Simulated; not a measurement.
# Nb3CsO10Sr2, r2SCAN: a self-consistent calculation at fixed positions

Program: an electronic-structure code (development build), plane waves with its own PAW datasets. The cell is strained, with displaced atoms. It was generated, and needn't be a real material.

## Input

Lengths are in Å, energies in eV and positions fractional. Keys for the starting density, mixing and convergence are left out.

```yaml
crystal:
  lattice:
    - [3.83364855, 0.00019625, 0.08704362]
    - [0.00019625, 3.80131256, 0.03294936]
    - [0.3433453, 0.12996942, 15.1394936]
  atoms:
    - { symbol: Nb, position: [0.99843183, 0.01621482, 0.28224125] }
    - { symbol: Nb, position: [0.01182046, 0.01251334, 0.71444089] }
    - { symbol: Cs, position: [0.49471825, 0.48654908, 0.50191509] }
    - { symbol: Nb, position: [0.00025349, 0.005456, 0.99975338] }
    - { symbol: O, position: [0.00224625, 0.99371692, 0.12945294] }
    - { symbol: O, position: [0.99260026, 0.98754159, 0.87284613] }
    - { symbol: O, position: [0.0152386, 0.48433944, 0.999804] }
    - { symbol: O, position: [0.49886458, 0.00412679, 0.00081664] }
    - { symbol: Sr, position: [0.50766324, 0.5085091, 0.14331936] }
    - { symbol: Sr, position: [0.47842322, 0.49931591, 0.8564792] }
    - { symbol: O, position: [0.00060506, 0.98565743, 0.39048709] }
    - { symbol: O, position: [0.01545612, 0.00029765, 0.60788741] }
    - { symbol: O, position: [0.98774327, 0.48563428, 0.25762774] }
    - { symbol: O, position: [0.50979266, 0.98937062, 0.25560943] }
    - { symbol: O, position: [0.00895228, 0.50477852, 0.74004914] }
    - { symbol: O, position: [0.48948002, 0.0113544, 0.73809099] }
kpoints:
  mp_grid: { grid: [5, 5, 2], shift: [0.0, 0.0, 0.5] }
magnetization:
  spin_polarized: false
scf:
  occupations: { method: fermi_dirac }
  lower_state_search: "off"
hamiltonian:
  pseudopotentials: { kind: paw }
  xc: r2scan
basis:
  ecutwfc: 500
```

## Result

- Free energy: -32193.6157 eV per cell, -2012.1010 eV per atom (its zero depends on the PAW datasets)
- Energy extrapolated to zero smearing: -32193.6157 eV per cell
- Valence electrons: 128
- k-points at the start of the run: 25
- Spin: not polarised

Electrons near each atom are the smooth valence density's integral over a sphere (radii in Å: Nb 1.40, Cs 1.40, O 0.95, Sr 1.40). The spheres may overlap, only waves up to 11 Å⁻¹ are summed, and the values aren't ionic charges.

| Atom | Electrons |
|---|---|
| Nb 1 | 13.07 |
| Nb 2 | 13.13 |
| Cs 3 | 6.70 |
| Nb 4 | 12.71 |
| O 5 | 5.79 |
| O 6 | 5.80 |
| O 7 | 5.94 |
| O 8 | 5.91 |
| Sr 9 | 8.11 |
| Sr 10 | 8.09 |
| O 11 | 5.93 |
| O 12 | 5.98 |
| O 13 | 5.91 |
| O 14 | 5.87 |
| O 15 | 5.89 |
| O 16 | 5.88 |

Long-wave Fourier components of the smooth valence density, as the integral over the cell of the density times exp(-iG·r), in electrons:

| h k l | d, Å | Re | Im |
|---|---|---|---|
| 0 0 1 | 15.126 | 20.2 | -0.09 |
| 0 0 2 | 7.563 | -15.6 | -1.22 |
| 0 0 3 | 5.042 | 13.9 | 0.91 |
| 1 0 0 | 3.831 | 29.0 | -2.02 |
| 0 1 0 | 3.801 | 28.9 | -1.77 |
| 0 0 4 | 3.781 | 23.2 | 1.39 |
| 1 0 1 | 3.754 | 3.87 | -0.19 |
| 0 1 1 | 3.701 | 1.23 | -0.22 |
| 1 0 -1 | 3.674 | -2.01 | 0.05 |
| 0 1 -1 | 3.671 | 0.57 | 0.24 |
| 1 0 2 | 3.482 | -6.21 | -0.02 |
| 0 1 2 | 3.420 | -6.09 | -0.10 |
| 0 1 -2 | 3.373 | -5.35 | 0.85 |
| 1 0 -2 | 3.357 | -5.53 | -0.53 |

This state isn't known to be the ground state.
